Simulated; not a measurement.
# Cr4Lu2O6, PBEsol: a self-consistent calculation at fixed positions

Program: an electronic-structure code (development build), plane waves with its own PAW datasets. The cell is a known structure type with other elements put in, at an estimated volume. It was generated, and needn't be a real material.

## Input

Lengths are in Å, energies in eV and positions fractional. Keys for the starting density, mixing and convergence are left out.

```yaml
crystal:
  lattice:
    - [2.81071718, 4.8683023, 0.0]
    - [-2.81071718, 4.8683023, 0.0]
    - [-2.81071718, 1.62276413, 5.79360375]
  atoms:
    - { symbol: Cr, position: [0.0, 0.5, 0.0] }
    - { symbol: Cr, position: [0.5, 0.0, 0.0] }
    - { symbol: Cr, position: [0.5, 0.5, 0.0] }
    - { symbol: Cr, position: [0.0, 0.0, 0.0] }
    - { symbol: Lu, position: [0.1686, 0.6628, 0.5058] }
    - { symbol: Lu, position: [0.8314, 0.3372, 0.4942] }
    - { symbol: O, position: [0.1224, 0.7552, 0.8497] }
    - { symbol: O, position: [0.1224, 0.2727, 0.8497] }
    - { symbol: O, position: [0.6049, 0.2727, 0.8497] }
    - { symbol: O, position: [0.8776, 0.2448, 0.1503] }
    - { symbol: O, position: [0.3951, 0.7273, 0.1503] }
    - { symbol: O, position: [0.8776, 0.7273, 0.1503] }
kpoints:
  mp_grid: { grid: [4, 4, 3], shift: [0.0, 0.5, 0.5] }
magnetization:
  spin_polarized: false
scf:
  occupations: { method: cold, width: 0.019 }
  lower_state_search: "off"
hamiltonian:
  pseudopotentials: { kind: paw }
  xc: pbesol
basis:
  ecutwfc: 420
```

## Result

- Free energy: -45984.4249 eV per cell, -3832.0354 eV per atom (its zero depends on the PAW datasets)
- Energy extrapolated to zero smearing: -45984.4249 eV per cell
- Valence electrons: 142
- k-points at the start of the run: 16
- Spin: not polarised

Electrons near each atom are the smooth valence density's integral over a sphere (radii in Å: Cr 1.40, Lu 1.40, O 0.95). The spheres may overlap, only waves up to 11 Å⁻¹ are summed, and the values aren't ionic charges.

| Atom | Electrons |
|---|---|
| Cr 1 | 15.11 |
| Cr 2 | 15.11 |
| Cr 3 | 15.11 |
| Cr 4 | 15.31 |
| Lu 5 | 22.81 |
| Lu 6 | 22.81 |
| O 7 | 5.85 |
| O 8 | 5.85 |
| O 9 | 5.85 |
| O 10 | 5.85 |
| O 11 | 5.85 |
| O 12 | 5.85 |

Long-wave Fourier components of the smooth valence density, as its integral over the cell times exp(-iG·r), in electrons:

| h k l | d, Å | Re | Im |
|---|---|---|---|
| 0 0 1 | 5.794 | 24.7 | 0.00 |
| 0 1 1 | 4.688 | 27.0 | 0.00 |
| 1 0 0 | 4.688 | 27.0 | 0.00 |
| 1 1 0 | 4.688 | 27.0 | 0.00 |
| 1 1 1 | 4.247 | -23.5 | 0.00 |
| 0 1 0 | 4.247 | -23.5 | 0.00 |
| 1 0 -1 | 4.247 | -23.5 | 0.00 |
| 0 1 2 | 3.242 | -7.17 | 0.00 |
| 1 0 1 | 3.242 | -7.17 | 0.00 |
| 1 1 -1 | 3.242 | -7.17 | 0.00 |
| 0 0 2 | 2.897 | 61.8 | 0.00 |
| 0 1 -1 | 2.829 | 10.4 | 0.00 |
| 1 0 -2 | 2.829 | 10.4 | 0.00 |
| 1 1 2 | 2.829 | 10.4 | 0.00 |

This state isn't known to be the ground state.
